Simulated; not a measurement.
# Bi2Ta2As8, r2SCAN: a self-consistent calculation at fixed positions

Program: an electronic-structure code (development build), plane waves with its own PAW datasets. The cell is a known structure type with other elements put in, at an estimated volume. It was generated, and needn't be a real material.

## Input

Lengths are in Å, energies in eV and positions fractional. Keys for the starting density, mixing and convergence are left out.

```yaml
crystal:
  lattice:
    - [4.654157, 0.0, 0.0]
    - [2.327078, -8.931314, 0.0]
    - [0.0, 0.0, -6.682387]
  atoms:
    - { symbol: Bi, position: [0.3183, 0.3634, 0.75] }
    - { symbol: Bi, position: [0.6817, 0.6366, 0.25] }
    - { symbol: Ta, position: [0.0819, 0.8362, 0.75] }
    - { symbol: Ta, position: [0.9181, 0.1638, 0.25] }
    - { symbol: As, position: [0.0, 0.0, 0.0] }
    - { symbol: As, position: [0.0, 0.0, 0.5] }
    - { symbol: As, position: [0.6105, 0.779, 0.75] }
    - { symbol: As, position: [0.3895, 0.221, 0.25] }
    - { symbol: As, position: [0.1763, 0.6474, 0.513] }
    - { symbol: As, position: [0.8237, 0.3526, 0.013] }
    - { symbol: As, position: [0.8237, 0.3526, 0.487] }
    - { symbol: As, position: [0.1763, 0.6474, 0.987] }
kpoints:
  mp_grid: { grid: [4, 2, 3], shift: [0.0, 0.0, 0.5] }
magnetization:
  spin_polarized: false
scf:
  occupations: { method: gaussian, width: 0.0912 }
  lower_state_search: "off"
hamiltonian:
  pseudopotentials: { kind: paw }
  xc: r2scan
basis:
  ecutwfc: 500
```

## Result

- Free energy: -83618.6462 eV per cell, -6968.2205 eV per atom (its zero depends on the PAW datasets)
- Energy extrapolated to zero smearing: -83618.6382 eV per cell
- Valence electrons: 176
- k-points at the start of the run: 12
- Spin: not polarised

Electrons near each atom are the smooth valence density's integral over a sphere (radii in Å: Bi 1.40, Ta 1.40, As 1.40). The spheres may overlap, only waves up to 11 Å⁻¹ are summed, and the values aren't ionic charges.

| Atom | Electrons |
|---|---|
| Bi 1 | 12.80 |
| Bi 2 | 12.80 |
| Ta 3 | 12.35 |
| Ta 4 | 12.35 |
| As 5 | 14.58 |
| As 6 | 14.58 |
| As 7 | 14.23 |
| As 8 | 14.23 |
| As 9 | 14.17 |
| As 10 | 14.17 |
| As 11 | 14.17 |
| As 12 | 14.17 |

Long-wave Fourier components of the smooth valence density, as its integral over the cell times exp(-iG·r), in electrons:

| h k l | d, Å | Re | Im |
|---|---|---|---|
| 0 1 0 | 8.931 | -6.18 | 0.00 |
| 0 1 1 | 5.351 | -28.6 | 0.00 |
| 0 1 -1 | 5.351 | 28.6 | 0.00 |
| 1 0 0 | 4.504 | 35.1 | 0.00 |
| 1 1 0 | 4.504 | 35.1 | 0.00 |
| 0 2 0 | 4.466 | -23.7 | 0.00 |
| 1 0 1 | 3.735 | 14.5 | 0.00 |
| 1 0 -1 | 3.735 | -14.5 | 0.00 |
| 1 1 1 | 3.735 | -14.5 | 0.00 |
| 1 1 -1 | 3.735 | 14.5 | 0.00 |
| 0 2 1 | 3.713 | -38.1 | 0.00 |
| 0 2 -1 | 3.713 | 38.1 | 0.00 |
| 1 2 0 | 3.667 | 7.80 | 0.00 |
| 1 -1 0 | 3.667 | 7.82 | 0.00 |

This state isn't known to be the ground state.
